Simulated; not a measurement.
# Ag2AsKO4, PBE: a self-consistent calculation at fixed positions

Program: an electronic-structure code (development build), plane waves with its own PAW datasets. The cell is a slab in vacuum. It was generated, and needn't be a real material.

## Input

Lengths are in Å, energies in eV and positions fractional. Keys for the starting density, mixing and convergence are left out.

```yaml
crystal:
  lattice:
    - [5.599187, 0.0, 0.0]
    - [-2.261599, 5.010031, 0.0]
    - [0.0, 0.0, 20.78483385]
  atoms:
    - { symbol: Ag, position: [0.70053, 0.299539, 0.41289148] }
    - { symbol: Ag, position: [0.977439, 0.988335, 0.52181563] }
    - { symbol: As, position: [0.632872, 0.358215, 0.58034538] }
    - { symbol: K, position: [0.350542, 0.647548, 0.4686298] }
    - { symbol: O, position: [0.304066, 0.342926, 0.58710853] }
    - { symbol: O, position: [0.236224, 0.099421, 0.42155401] }
    - { symbol: O, position: [0.778568, 0.525067, 0.51253413] }
    - { symbol: O, position: [0.599606, 0.023958, 0.57470639] }
kpoints:
  mp_grid: { grid: [4, 4, 1], shift: [0.5, 0.0, 0.0] }
magnetization:
  spin_polarized: false
scf:
  occupations: { method: fermi_dirac }
hamiltonian:
  pseudopotentials: { kind: paw }
  xc: pbe
basis:
  ecutwfc: 420
efield:
  axis: 3
  dipole_correction: true
```

## Result

- Free energy: -23837.6932 eV per cell, -2979.7116 eV per atom (its zero depends on the PAW datasets)
- Energy extrapolated to zero smearing: -23837.6250 eV per cell
- Valence electrons: 86
- k-points at the start of the run: 8
- Spin: not polarised

Electrons near each atom are the smooth valence density's integral over a sphere (radii in Å: Ag 1.40, As 1.40, K 1.40, O 0.95). The spheres may overlap, only waves up to 11 Å⁻¹ are summed, and the values aren't ionic charges.

| Atom | Electrons |
|---|---|
| Ag 1 | 17.78 |
| Ag 2 | 17.78 |
| As 3 | 15.31 |
| K 4 | 7.83 |
| O 5 | 5.52 |
| O 6 | 5.33 |
| O 7 | 5.70 |
| O 8 | 5.56 |

Long-wave Fourier components of the smooth valence density, as its integral over the cell times exp(-iG·r), in electrons:

| h k l | d, Å | Re | Im |
|---|---|---|---|
| 0 0 1 | 20.785 | -78.0 | 1.73 |
| 0 0 2 | 10.392 | 56.5 | -3.65 |
| 0 0 3 | 6.928 | -28.5 | 5.75 |
| 0 0 4 | 5.196 | 2.18 | -7.78 |
| 1 0 0 | 5.103 | -6.33 | 19.0 |
| 0 1 0 | 5.010 | 0.76 | -26.1 |
| 1 0 1 | 4.956 | 4.19 | -18.3 |
| 1 0 -1 | 4.956 | 3.59 | -15.0 |
| 0 1 1 | 4.870 | -2.94 | 21.5 |
| 0 1 -1 | 4.870 | -0.41 | 21.4 |
| 1 -1 0 | 4.660 | 3.03 | -19.3 |
| 1 0 2 | 4.581 | 2.93 | 12.8 |
| 1 0 -2 | 4.581 | 2.17 | 8.23 |
| 1 -1 1 | 4.547 | -5.61 | 23.5 |

This state isn't known to be the ground state.
